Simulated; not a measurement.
# Sn2Ca6H4, PBE: a self-consistent calculation at fixed positions

Program: an electronic-structure code (development build), plane waves with its own PAW datasets. The cell is strained, with displaced atoms. It was generated, and needn't be a real material.

## Input

Lengths are in Å, energies in eV and positions fractional. Keys for the starting density, mixing and convergence are left out.

```yaml
crystal:
  lattice:
    - [4.448521, 5.717131, -0.015724]
    - [4.405993, -5.683972, 0.032486]
    - [-0.009869, 0.022131, -5.235883]
  atoms:
    - { symbol: Sn, position: [0.694663, 0.298907, 0.758209] }
    - { symbol: Sn, position: [0.298943, 0.695689, 0.248864] }
    - { symbol: Ca, position: [0.106712, 0.890142, 0.746169] }
    - { symbol: Ca, position: [0.876154, 0.109371, 0.253637] }
    - { symbol: Ca, position: [0.580182, 0.820355, 0.751408] }
    - { symbol: Ca, position: [0.3979, 0.195956, 0.251444] }
    - { symbol: Ca, position: [0.817564, 0.580995, 0.225389] }
    - { symbol: Ca, position: [0.186774, 0.416268, 0.776262] }
    - { symbol: H, position: [0.15563, 0.145716, 0.00043] }
    - { symbol: H, position: [0.849629, 0.852494, 0.498486] }
    - { symbol: H, position: [0.849539, 0.848307, 0.014435] }
    - { symbol: H, position: [0.141905, 0.134975, 0.489723] }
kpoints:
  mp_grid: { grid: [3, 3, 4], shift: [0.0, 0.5, 0.0] }
magnetization:
  spin_polarized: false
scf:
  occupations: { method: fermi_dirac }
  lower_state_search: "off"
hamiltonian:
  pseudopotentials: { kind: paw }
  xc: pbe
basis:
  ecutwfc: 420
```

## Result

- Free energy: -23020.4650 eV per cell, -1918.3721 eV per atom (its zero depends on the PAW datasets)
- Energy extrapolated to zero smearing: -23020.4546 eV per cell
- Valence electrons: 92
- k-points at the start of the run: 19
- Spin: not polarised

Electrons near each atom are the smooth valence density's integral over a sphere (radii in Å: Sn 1.40, Ca 1.40, H 0.66). The spheres may overlap, only waves up to 11 Å⁻¹ are summed, and the values aren't ionic charges.

| Atom | Electrons |
|---|---|
| Sn 1 | 12.29 |
| Sn 2 | 12.29 |
| Ca 3 | 8.47 |
| Ca 4 | 8.46 |
| Ca 5 | 8.41 |
| Ca 6 | 8.44 |
| Ca 7 | 8.43 |
| Ca 8 | 8.42 |
| H 9 | 0.69 |
| H 10 | 0.67 |
| H 11 | 0.68 |
| H 12 | 0.68 |

Long-wave Fourier components of the smooth valence density, as its integral over the cell times exp(-iG·r), in electrons:

| h k l | d, Å | Re | Im |
|---|---|---|---|
| 1 0 0 | 7.019 | -0.42 | -0.55 |
| 0 1 0 | 6.968 | -0.69 | -0.51 |
| 1 -1 0 | 5.700 | -7.90 | 0.28 |
| 0 0 1 | 5.236 | 2.81 | -0.20 |
| 1 1 0 | 4.427 | 11.5 | 1.43 |
| 0 1 -1 | 4.202 | -7.28 | -1.39 |
| 1 0 1 | 4.201 | -4.99 | -0.32 |
| 1 0 -1 | 4.192 | 5.70 | 1.05 |
| 0 1 1 | 4.169 | 2.28 | 0.55 |
| 1 -1 1 | 3.872 | -1.28 | -0.84 |
| 1 -1 -1 | 3.840 | 0.67 | 0.58 |
| 2 0 0 | 3.509 | -17.7 | 0.51 |
| 2 -1 0 | 3.502 | 14.2 | -2.44 |
| 0 2 0 | 3.484 | -15.6 | 0.46 |

This state isn't known to be the ground state.
